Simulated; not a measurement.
# C4O2SiNH11, PBE: a self-consistent calculation at fixed positions

Program: an electronic-structure code (development build), plane waves with its own PAW datasets. The system is an isolated atom, molecule or cluster in a periodic box.

## Input

Lengths are in Å, energies in eV and positions fractional. Keys for the starting density, mixing and convergence are left out.

```yaml
crystal:
  lattice:
    - [12.545035, 0.0, 0.0]
    - [0.0, 13.27455, 0.0]
    - [0.0, 0.0, 14.447217]
  atoms:
    - { symbol: C, position: [0.47944075, 0.429285102, 0.439043293] }
    - { symbol: O, position: [0.403008142, 0.355969886, 0.410744102] }
    - { symbol: Si, position: [0.534512052, 0.390483795, 0.55497839] }
    - { symbol: C, position: [0.559056779, 0.509144127, 0.620209723] }
    - { symbol: C, position: [0.494700947, 0.594939502, 0.586260737] }
    - { symbol: O, position: [0.498709374, 0.603034182, 0.485316387] }
    - { symbol: C, position: [0.428599179, 0.532185781, 0.443037987] }
    - { symbol: "N", position: [0.567040772, 0.433415167, 0.372255758] }
    - { symbol: H, position: [0.380637458, 0.377163337, 0.348550262] }
    - { symbol: H, position: [0.630263355, 0.337625505, 0.544602999] }
    - { symbol: H, position: [0.456373541, 0.335450514, 0.601079817] }
    - { symbol: H, position: [0.545201711, 0.4989174, 0.691777687] }
    - { symbol: H, position: [0.645042461, 0.529181894, 0.61270167] }
    - { symbol: H, position: [0.411523397, 0.584276935, 0.604349205] }
    - { symbol: H, position: [0.519277057, 0.664549486, 0.613289293] }
    - { symbol: H, position: [0.354957539, 0.526218726, 0.482170139] }
    - { symbol: H, position: [0.410559053, 0.559989138, 0.376081722] }
    - { symbol: H, position: [0.536309035, 0.452900148, 0.308222313] }
    - { symbol: H, position: [0.592409635, 0.358043859, 0.360774436] }
kpoints:
  mp_grid: { grid: [1, 1, 1], shift: [0.0, 0.0, 0.0] }
magnetization:
  spin_polarized: true
scf:
  occupations: { method: cold, width: 0.0387 }
hamiltonian:
  pseudopotentials: { kind: paw }
  xc: pbe
total_charge: 1
basis:
  ecutwfc: 420
```

## Result

- Free energy: -3325.6429 eV per cell, -175.0338 eV per atom (its zero depends on the PAW datasets)
- Energy extrapolated to zero smearing: -3325.6429 eV per cell
- Valence electrons: 47
- k-points at the start of the run: 1
- Spin: collinear
- Total spin moment of the cell: about -1.0 μB

Electrons near each atom are the smooth valence density's integral over a sphere (radii in Å: C 1.06, O 0.95, Si 1.40, N 1.02, H 0.66). The spheres may overlap, only waves up to 11 Å⁻¹ are summed, and the values aren't ionic charges. The spin moments are the program's own, from other spheres that don't overlap.

| Atom | Electrons | Spin moment, μB |
|---|---|---|
| C 1 | 4.82 | -0.04 |
| O 2 | 5.89 | -0.07 |
| Si 3 | 4.49 | 0.00 |
| C 4 | 4.64 | -0.01 |
| C 5 | 4.80 | 0.00 |
| O 6 | 5.82 | -0.21 |
| C 7 | 4.86 | -0.01 |
| N 8 | 5.35 | -0.07 |
| H 9 | 1.01 | 0.00 |
| H 10 | 0.77 | 0.00 |
| H 11 | 0.78 | -0.01 |
| H 12 | 0.90 | 0.00 |
| H 13 | 0.84 | 0.00 |
| H 14 | 0.89 | -0.01 |
| H 15 | 0.93 | 0.00 |
| H 16 | 0.89 | 0.00 |
| H 17 | 0.91 | -0.01 |
| H 18 | 0.92 | -0.01 |
| H 19 | 0.88 | 0.00 |

Long-wave Fourier components of the smooth valence density, as its integral over the cell times exp(-iG·r), in electrons:

| h k l | d, Å | Re | Im |
|---|---|---|---|
| 0 0 1 | 14.447 | -38.3 | -3.53 |
| 0 1 0 | 13.275 | -37.8 | -5.15 |
| 1 0 0 | 12.545 | -41.6 | -1.53 |
| 0 1 1 | 9.775 | 25.2 | 6.12 |
| 0 1 -1 | 9.775 | 36.0 | 0.88 |
| 1 0 1 | 9.472 | 31.0 | 4.80 |
| 1 0 -1 | 9.472 | 37.1 | -0.67 |
| 1 1 0 | 9.118 | 32.9 | 4.28 |
| 1 -1 0 | 9.118 | 34.1 | -3.04 |
| 1 1 1 | 7.711 | -19.8 | -4.90 |
| 1 1 -1 | 7.711 | -33.7 | -2.32 |
| 1 -1 1 | 7.711 | -30.1 | -1.90 |
| 1 -1 -1 | 7.711 | -25.3 | 3.89 |
| 0 0 2 | 7.224 | 18.4 | 5.55 |

This state isn't known to be the ground state.
